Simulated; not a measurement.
# As2O6Ba6B2, a composed functional: a self-consistent calculation at fixed positions

Program: an electronic-structure code (development build), plane waves with its own PAW datasets. The cell is strained, with displaced atoms. It was generated, and needn't be a real material.

## Input

Lengths are in Å, energies in eV and positions fractional. Keys for the starting density, mixing and convergence are left out.

```yaml
crystal:
  lattice:
    - [5.477077, -0.057409, 0.019328]
    - [-2.788256, 4.722383, -0.039968]
    - [0.047571, -0.086125, 13.718146]
  atoms:
    - { symbol: As, position: [0.999264, 0.995056, 0.00032] }
    - { symbol: As, position: [0.985979, 0.965258, 0.502277] }
    - { symbol: O, position: [0.516661, 0.049816, 0.254704] }
    - { symbol: O, position: [0.498496, 0.557206, 0.749192] }
    - { symbol: O, position: [0.98526, 0.503931, 0.243077] }
    - { symbol: O, position: [0.463627, 0.940363, 0.754346] }
    - { symbol: O, position: [0.542091, 0.49952, 0.250105] }
    - { symbol: O, position: [0.021952, 0.531892, 0.752125] }
    - { symbol: Ba, position: [0.328865, 0.63425, 0.087051] }
    - { symbol: Ba, position: [0.644143, 0.304398, 0.605949] }
    - { symbol: Ba, position: [0.339798, 0.65701, 0.400185] }
    - { symbol: Ba, position: [0.686351, 0.323068, 0.895974] }
    - { symbol: B, position: [0.312072, 0.632229, 0.757898] }
    - { symbol: B, position: [0.632436, 0.314941, 0.244586] }
    - { symbol: Ba, position: [0.985995, 0.009891, 0.249659] }
    - { symbol: Ba, position: [0.987481, 0.024819, 0.757972] }
kpoints:
  mp_grid: { grid: [4, 4, 2], shift: [0.5, 0.5, 0.5] }
magnetization:
  spin_polarized: false
scf:
  occupations: { method: methfessel_paxton, width: 0.0163 }
  lower_state_search: "off"
hamiltonian:
  pseudopotentials: { kind: paw }
  xc: { exchange: rpbe, correlation: lda }
basis:
  ecutwfc: 420
```

## Result

- Free energy: -49741.9715 eV per cell, -3108.8732 eV per atom (its zero depends on the PAW datasets)
- Energy extrapolated to zero smearing: -49741.9715 eV per cell
- Valence electrons: 132
- k-points at the start of the run: 16
- Spin: not polarised

Electrons near each atom are the smooth valence density's integral over a sphere (radii in Å: As 1.40, O 0.95, Ba 1.40, B 1.15). The spheres may overlap, only waves up to 11 Å⁻¹ are summed, and the values aren't ionic charges.

| Atom | Electrons |
|---|---|
| As 1 | 14.17 |
| As 2 | 14.12 |
| O 3 | 6.01 |
| O 4 | 6.00 |
| O 5 | 5.73 |
| O 6 | 5.88 |
| O 7 | 5.95 |
| O 8 | 5.91 |
| Ba 9 | 7.41 |
| Ba 10 | 7.41 |
| Ba 11 | 7.40 |
| Ba 12 | 7.43 |
| B 13 | 5.49 |
| B 14 | 5.34 |
| Ba 15 | 7.46 |
| Ba 16 | 7.49 |

Long-wave Fourier components of the smooth valence density, as the integral over the cell of the density times exp(-iG·r), in electrons:

| h k l | d, Å | Re | Im |
|---|---|---|---|
| 0 0 1 | 13.717 | 1.47 | 1.25 |
| 0 0 2 | 6.859 | -17.4 | 1.05 |
| 1 -1 0 | 4.774 | 12.9 | 1.08 |
| 0 1 0 | 4.693 | 12.3 | 3.37 |
| 1 0 0 | 4.687 | 13.0 | 2.21 |
| 0 0 3 | 4.572 | -0.63 | -0.07 |
| 1 -1 1 | 4.526 | 2.09 | 0.14 |
| 1 -1 -1 | 4.491 | -2.72 | 4.21 |
| 0 1 -1 | 4.457 | -3.67 | -3.55 |
| 1 0 -1 | 4.436 | 5.89 | -0.95 |
| 1 0 1 | 4.435 | -2.25 | -0.71 |
| 0 1 1 | 4.423 | 1.65 | -1.12 |
| 1 -1 2 | 3.941 | 22.1 | -2.66 |
| 0 1 -2 | 3.896 | 23.4 | 1.03 |

This state isn't known to be the ground state.
